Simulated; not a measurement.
# RuO3Ca2, PBE0: a self-consistent calculation at fixed positions

Program: an electronic-structure code (development build), plane waves with its own PAW datasets. The cell is a known structure type with other elements put in, then strained and with its atoms displaced. It was generated, and needn't be a real material.

## Input

Lengths are in Å, energies in eV and positions fractional. Keys for the starting density, mixing and convergence are left out.

```yaml
crystal:
  lattice:
    - [2.284765, 2.272276, 0.029656]
    - [2.312951, -2.302168, -0.003098]
    - [1.401376, -0.08663, -10.999688]
  atoms:
    - { symbol: Ru, position: [0.683218, 0.704538, 0.498869], spin: 2.0 }
    - { symbol: O, position: [0.181025, 0.179881, 0.507515] }
    - { symbol: O, position: [0.850063, 0.819311, 0.323277] }
    - { symbol: Ca, position: [0.307086, 0.323114, 0.269871] }
    - { symbol: Ca, position: [0.188761, 0.174645, 0.719691] }
    - { symbol: O, position: [0.721438, 0.747828, 0.66158] }
kpoints:
  mp_grid: { grid: [6, 6, 2], shift: [0, 0, 0] }
magnetization:
  spin_polarized: true
scf:
  occupations: { method: fermi_dirac }
hamiltonian:
  pseudopotentials: { kind: paw }
  xc: pbe0
total_charge: 1
basis:
  ecutwfc: 420
```

## Result

- Free energy: -11226.9920 eV per cell, -1871.1653 eV per atom (its zero depends on the PAW datasets)
- Energy extrapolated to zero smearing: -11226.9866 eV per cell
- Valence electrons: 53
- k-points at the start of the run: 40
- Spin: collinear
- Total spin moment of the cell: about 2.7 μB

Electrons near each atom are the smooth valence density's integral over a sphere (radii in Å: Ru 1.40, O 0.95, Ca 1.40). The spheres may overlap, only waves up to 11 Å⁻¹ are summed, and the values aren't ionic charges. The spin moments are the program's own, from other spheres that don't overlap.

| Atom | Electrons | Spin moment, μB |
|---|---|---|
| Ru 1 | 15.15 | 1.55 |
| O 2 | 5.61 | 0.05 |
| O 3 | 5.73 | 0.10 |
| Ca 4 | 8.51 | 0.00 |
| Ca 5 | 8.54 | 0.01 |
| O 6 | 5.80 | 0.13 |

Long-wave Fourier components of the smooth valence density, as its integral over the cell times exp(-iG·r), in electrons:

| h k l | d, Å | Re | Im |
|---|---|---|---|
| 0 0 1 | 11.007 | -29.9 | -0.22 |
| 0 0 2 | 5.503 | -2.01 | -1.87 |
| 0 0 3 | 3.669 | 0.28 | 2.57 |
| 0 1 0 | 3.248 | 1.22 | 3.87 |
| 1 0 0 | 3.213 | 0.01 | 2.36 |
| 0 1 1 | 3.200 | -0.20 | -4.54 |
| 1 0 1 | 3.149 | 0.77 | -6.05 |
| 0 1 -1 | 3.037 | -0.27 | -11.0 |
| 1 0 -1 | 3.024 | 1.40 | -7.90 |
| 0 1 2 | 2.923 | -2.15 | 9.49 |
| 1 0 2 | 2.870 | -3.21 | 11.1 |
| 0 0 4 | 2.752 | 17.9 | -0.13 |
| 1 0 -2 | 2.689 | -2.93 | 7.90 |
| 0 1 -2 | 2.687 | -1.37 | 9.08 |

This state isn't known to be the ground state.
